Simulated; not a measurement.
# Be6Te6, PBE: a self-consistent calculation at fixed positions

Program: an electronic-structure code (development build), plane waves with its own PAW datasets. The cell is a slab in vacuum. It was generated, and needn't be a real material.

## Input

Lengths are in Å, energies in eV and positions fractional. Keys for the starting density, mixing and convergence are left out.

```yaml
crystal:
  lattice:
    - [3.952096, 0.0, 0.0]
    - [0.011987, -3.910414, 0.0]
    - [0.0, 0.0, 32.08794879]
  atoms:
    - { symbol: Be, position: [0.394588, 0.616497, 0.30697322] }
    - { symbol: Be, position: [0.93278, 0.116174, 0.39350613] }
    - { symbol: Be, position: [0.457943, 0.582835, 0.47995842] }
    - { symbol: Be, position: [0.019024, 0.079303, 0.56531011] }
    - { symbol: Be, position: [0.517017, 0.564969, 0.65157405] }
    - { symbol: Be, position: [0.057549, 0.060137, 0.7346942] }
    - { symbol: Te, position: [0.366434, 0.097651, 0.2653058] }
    - { symbol: Te, position: [0.912309, 0.637225, 0.35454274] }
    - { symbol: Te, position: [0.439773, 0.127042, 0.43619913] }
    - { symbol: Te, position: [0.008966, 0.584805, 0.52192354] }
    - { symbol: Te, position: [0.511157, 0.113436, 0.6078387] }
    - { symbol: Te, position: [0.026186, 0.590913, 0.69642118] }
kpoints:
  mp_grid: { grid: [5, 5, 1], shift: [0.0, 0.0, 0.0] }
magnetization:
  spin_polarized: false
scf:
  occupations: { method: fermi_dirac }
hamiltonian:
  pseudopotentials: { kind: paw }
  xc: pbe
basis:
  ecutwfc: 420
efield:
  axis: 3
  dipole_correction: true
```

## Result

- Free energy: -42436.3738 eV per cell, -3536.3645 eV per atom (its zero depends on the PAW datasets)
- Energy extrapolated to zero smearing: -42436.2906 eV per cell
- Valence electrons: 108
- k-points at the start of the run: 13
- Spin: not polarised

Electrons near each atom are the smooth valence density's integral over a sphere (radii in Å: Be 1.31, Te 1.40). The spheres may overlap, only waves up to 11 Å⁻¹ are summed, and the values aren't ionic charges.

| Atom | Electrons |
|---|---|
| Be 1 | 1.97 |
| Be 2 | 2.18 |
| Be 3 | 2.13 |
| Be 4 | 2.04 |
| Be 5 | 2.00 |
| Be 6 | 1.68 |
| Te 7 | 14.09 |
| Te 8 | 14.31 |
| Te 9 | 14.33 |
| Te 10 | 14.35 |
| Te 11 | 14.33 |
| Te 12 | 14.32 |

Long-wave Fourier components of the smooth valence density, as its integral over the cell times exp(-iG·r), in electrons:

| h k l | d, Å | Re | Im |
|---|---|---|---|
| 0 0 1 | 32.088 | -66.6 | -6.46 |
| 0 0 2 | 16.044 | -2.63 | 0.11 |
| 0 0 3 | 10.696 | 20.9 | 5.17 |
| 0 0 4 | 8.022 | 3.06 | 2.31 |
| 0 0 5 | 6.418 | -11.0 | -6.44 |
| 0 0 6 | 5.348 | -5.04 | -4.30 |
| 0 0 7 | 4.584 | 9.17 | 9.94 |
| 0 0 8 | 4.011 | 5.05 | 4.26 |
| 1 0 0 | 3.952 | 2.74 | -9.30 |
| 1 0 1 | 3.922 | -5.59 | 11.7 |
| 1 0 -1 | 3.922 | 2.61 | -7.83 |
| 0 1 0 | 3.910 | -0.94 | -1.53 |
| 0 1 1 | 3.882 | -1.71 | -9.75 |
| 0 1 -1 | 3.882 | 6.95 | 11.7 |

This state isn't known to be the ground state.
